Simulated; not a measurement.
# Au4Se8Be4, a composed functional: a self-consistent calculation at fixed positions

Program: an electronic-structure code (development build), plane waves with its own PAW datasets. The cell is a known structure type with other elements put in, at an estimated volume. It was generated, and needn't be a real material.

## Input

Lengths are in Å, energies in eV and positions fractional. Keys for the starting density, mixing and convergence are left out.

```yaml
crystal:
  lattice:
    - [6.610667, 0.0, 0.0]
    - [0.0, 7.918427, 0.0]
    - [-1.670264, 0.0, 6.13489]
  atoms:
    - { symbol: Au, position: [0.2176, 0.6311, 0.0087] }
    - { symbol: Au, position: [0.7824, 0.1311, 0.4913] }
    - { symbol: Au, position: [0.7824, 0.3689, 0.9913] }
    - { symbol: Au, position: [0.2176, 0.8689, 0.5087] }
    - { symbol: Se, position: [0.4157, 0.8314, 0.2506] }
    - { symbol: Se, position: [0.5843, 0.3314, 0.2494] }
    - { symbol: Se, position: [0.5843, 0.1686, 0.7494] }
    - { symbol: Se, position: [0.4157, 0.6686, 0.7506] }
    - { symbol: Be, position: [0.275, 0.366, 0.488] }
    - { symbol: Be, position: [0.725, 0.866, 0.012] }
    - { symbol: Be, position: [0.725, 0.634, 0.512] }
    - { symbol: Be, position: [0.275, 0.134, 0.988] }
    - { symbol: Se, position: [0.9795, 0.5764, 0.2122] }
    - { symbol: Se, position: [0.0205, 0.0764, 0.2878] }
    - { symbol: Se, position: [0.0205, 0.4236, 0.7878] }
    - { symbol: Se, position: [0.9795, 0.9236, 0.7122] }
kpoints:
  mp_grid: { grid: [3, 3, 3], shift: [0.5, 0.0, 0.5] }
magnetization:
  spin_polarized: false
scf:
  occupations: { method: cold, width: 0.0411 }
  lower_state_search: "off"
hamiltonian:
  pseudopotentials: { kind: paw }
  xc: { exchange: { rpbe: 0.81, pbe: 0.19 }, correlation: pbe }
basis:
  ecutwfc: 420
```

## Result

- Free energy: -96800.8105 eV per cell, -6050.0507 eV per atom (its zero depends on the PAW datasets)
- Energy extrapolated to zero smearing: -96800.8100 eV per cell
- Valence electrons: 212
- k-points at the start of the run: 10
- Spin: not polarised

Electrons near each atom are the smooth valence density's integral over a sphere (radii in Å: Au 1.40, Se 1.40, Be 1.31). The spheres may overlap, only waves up to 11 Å⁻¹ are summed, and the values aren't ionic charges.

| Atom | Electrons |
|---|---|
| Au 1 | 18.33 |
| Au 2 | 18.33 |
| Au 3 | 18.33 |
| Au 4 | 18.33 |
| Se 5 | 15.21 |
| Se 6 | 15.21 |
| Se 7 | 15.21 |
| Se 8 | 15.21 |
| Be 9 | 1.11 |
| Be 10 | 1.11 |
| Be 11 | 1.11 |
| Be 12 | 1.11 |
| Se 13 | 15.30 |
| Se 14 | 15.30 |
| Se 15 | 15.30 |
| Se 16 | 15.30 |

Long-wave Fourier components of the smooth valence density, as its integral over the cell times exp(-iG·r), in electrons:

| h k l | d, Å | Re | Im |
|---|---|---|---|
| 1 0 0 | 6.378 | 20.2 | 0.00 |
| 1 1 0 | 4.967 | 62.4 | 0.00 |
| 1 -1 0 | 4.967 | -62.4 | 0.00 |
| 0 1 1 | 4.850 | -50.6 | 0.00 |
| 0 1 -1 | 4.850 | -50.6 | 0.00 |
| 1 1 -1 | 4.316 | -2.84 | 0.00 |
| 1 -1 -1 | 4.316 | -2.84 | 0.00 |
| 0 2 0 | 3.959 | -2.03 | 0.00 |
| 1 1 1 | 3.524 | -32.2 | 0.00 |
| 1 -1 1 | 3.524 | -32.2 | 0.00 |
| 1 2 0 | 3.364 | 46.5 | 0.00 |
| 1 -2 0 | 3.364 | 46.5 | 0.00 |
| 2 0 0 | 3.189 | 19.0 | 0.00 |
| 1 2 -1 | 3.139 | 20.7 | 0.00 |

This state isn't known to be the ground state.
